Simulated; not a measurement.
# NiGa3Ca4, PBE with spin-orbit coupling: a self-consistent calculation at fixed positions

Program: an electronic-structure code (development build), plane waves with its own PAW datasets. The cell is a known structure type with other elements put in, then strained and with its atoms displaced. It was generated, and needn't be a real material.

## Input

Lengths are in Å, energies in eV and positions fractional. Keys for the starting density, mixing and convergence are left out.

```yaml
crystal:
  lattice:
    - [0.028691, 5.641734, 0.020891]
    - [5.709112, 0.028691, 0.029931]
    - [2.838882, 2.81426, -5.466122]
  atoms:
    - { symbol: Ni, position: [0.005891, 0.989105, 0.001094], spin: 2, spin_axis: [0.41922, 0.41558, -0.80718] }
    - { symbol: Ga, position: [0.494223, 0.505948, 0.006544] }
    - { symbol: Ca, position: [0.642695, 0.129788, 0.226749] }
    - { symbol: Ca, position: [0.877929, 0.866103, 0.763877] }
    - { symbol: Ca, position: [0.116387, 0.63237, 0.246041] }
    - { symbol: Ca, position: [0.365346, 0.372677, 0.756184] }
    - { symbol: Ga, position: [0.259238, 0.755158, 0.492753] }
    - { symbol: Ga, position: [0.760426, 0.253026, 0.497869] }
kpoints:
  mp_grid: { grid: [4, 4, 4], shift: [0.0, 0.5, 0.5] }
magnetization:
  noncollinear: true
  spin_orbit: true
scf:
  occupations: { method: gaussian, width: 0.0548 }
hamiltonian:
  pseudopotentials: { kind: paw_fr }
  xc: pbe
basis:
  ecutwfc: 420
```

## Result

- Free energy: -24446.0077 eV per cell, -3055.7510 eV per atom (its zero depends on the PAW datasets)
- Energy extrapolated to zero smearing: -24446.0028 eV per cell
- Valence electrons: 97
- k-points at the start of the run: 64
- Spin: spinor wavefunctions, with every site's spin moment under 0.01 μB

Electrons near each atom are the smooth valence density's integral over a sphere (radii in Å: Ni 1.38, Ga 1.40, Ca 1.40). The spheres may overlap, only waves up to 11 Å⁻¹ are summed, and the values aren't ionic charges.

| Atom | Electrons |
|---|---|
| Ni 1 | 17.76 |
| Ga 2 | 12.22 |
| Ca 3 | 8.93 |
| Ca 4 | 8.96 |
| Ca 5 | 9.02 |
| Ca 6 | 8.91 |
| Ga 7 | 12.16 |
| Ga 8 | 12.12 |

Long-wave Fourier components of the smooth valence density, as its integral over the cell times exp(-iG·r), in electrons:

| h k l | d, Å | Re | Im |
|---|---|---|---|
| 0 0 1 | 5.491 | 7.48 | -1.22 |
| 0 1 0 | 5.087 | 5.01 | 1.85 |
| 0 1 1 | 5.043 | 6.08 | 1.20 |
| 1 0 0 | 5.033 | 6.52 | -0.56 |
| 1 0 1 | 5.003 | 5.55 | -0.19 |
| 1 1 1 | 4.033 | 5.03 | 1.50 |
| 1 -1 0 | 3.993 | 4.89 | -0.42 |
| 1 1 0 | 3.271 | 42.8 | 22.6 |
| 1 -1 1 | 3.233 | 42.2 | 22.2 |
| 1 1 2 | 3.231 | 42.8 | -24.7 |
| 1 -1 -1 | 3.226 | 42.0 | -25.0 |
| 0 1 -1 | 3.097 | 4.95 | 0.96 |
| 1 0 -1 | 3.081 | 3.80 | 0.01 |
| 0 1 2 | 3.067 | 3.18 | 0.91 |

This state isn't known to be the ground state.
